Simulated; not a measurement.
# Au6Bi6K2, r2SCAN: a self-consistent calculation at fixed positions

Program: an electronic-structure code (development build), plane waves with its own PAW datasets. The cell is a known structure type with other elements put in, then strained and with its atoms displaced. It was generated, and needn't be a real material.

## Input

Lengths are in Å, energies in eV and positions fractional. Keys for the starting density, mixing and convergence are left out.

```yaml
crystal:
  lattice:
    - [4.883466, -0.107437, 0.054335]
    - [-0.176519, 7.622844, -0.157295]
    - [0.108059, -0.190398, 9.680392]
  atoms:
    - { symbol: Au, position: [0.228096, 0.233507, 0.050577] }
    - { symbol: Au, position: [0.702993, 0.750264, 0.950277] }
    - { symbol: Au, position: [0.203401, 0.551602, 0.558661] }
    - { symbol: Au, position: [0.287984, 0.991928, 0.585662] }
    - { symbol: Au, position: [0.718008, 0.46159, 0.450117] }
    - { symbol: Au, position: [0.706266, 0.984112, 0.399219] }
    - { symbol: Bi, position: [0.206075, 0.251305, 0.371286] }
    - { symbol: Bi, position: [0.805917, 0.777847, 0.621285] }
    - { symbol: Bi, position: [0.294835, 0.572589, 0.865492] }
    - { symbol: Bi, position: [0.213075, 0.94983, 0.878175] }
    - { symbol: Bi, position: [0.742232, 0.46838, 0.102509] }
    - { symbol: Bi, position: [0.725802, 0.05066, 0.126167] }
    - { symbol: K, position: [0.254181, 0.752958, 0.268096] }
    - { symbol: K, position: [0.782731, 0.236914, 0.764841] }
kpoints:
  mp_grid: { grid: [4, 3, 2], shift: [0.5, 0.0, 0.5] }
magnetization:
  spin_polarized: false
scf:
  occupations: { method: fermi_dirac, width: 0.0169 }
  lower_state_search: "off"
hamiltonian:
  pseudopotentials: { kind: paw }
  xc: r2scan
basis:
  ecutwfc: 500
```

## Result

- Free energy: -156532.2381 eV per cell, -11180.8742 eV per atom (its zero depends on the PAW datasets)
- Energy extrapolated to zero smearing: -156532.2362 eV per cell
- Valence electrons: 222
- k-points at the start of the run: 12
- Spin: not polarised

Electrons near each atom are the smooth valence density's integral over a sphere (radii in Å: Au 1.40, Bi 1.40, K 1.40). The spheres may overlap, only waves up to 11 Å⁻¹ are summed, and the values aren't ionic charges.

| Atom | Electrons |
|---|---|
| Au 1 | 17.92 |
| Au 2 | 18.10 |
| Au 3 | 17.94 |
| Au 4 | 17.89 |
| Au 5 | 17.86 |
| Au 6 | 17.94 |
| Bi 7 | 12.80 |
| Bi 8 | 12.90 |
| Bi 9 | 12.96 |
| Bi 10 | 12.96 |
| Bi 11 | 12.86 |
| Bi 12 | 12.92 |
| K 13 | 7.88 |
| K 14 | 7.86 |

Long-wave Fourier components of the smooth valence density, as its integral over the cell times exp(-iG·r), in electrons:

| h k l | d, Å | Re | Im |
|---|---|---|---|
| 0 0 1 | 9.673 | -9.51 | 0.72 |
| 0 1 0 | 7.613 | 6.45 | 7.13 |
| 0 1 -1 | 6.101 | 29.1 | -1.53 |
| 0 1 1 | 5.870 | -24.1 | -4.93 |
| 1 0 0 | 4.879 | -3.57 | -0.10 |
| 0 0 2 | 4.836 | 50.3 | 2.88 |
| 1 0 1 | 4.393 | 15.1 | 6.68 |
| 1 0 -1 | 4.320 | -21.7 | -1.31 |
| 1 -1 0 | 4.193 | 11.8 | 4.27 |
| 0 1 -2 | 4.157 | -5.87 | 1.62 |
| 1 1 0 | 4.027 | -19.1 | -6.62 |
| 0 1 2 | 4.011 | -16.5 | 1.38 |
| 1 -1 1 | 3.904 | 27.4 | 3.38 |
| 0 2 0 | 3.806 | 23.3 | -1.83 |

This state isn't known to be the ground state.
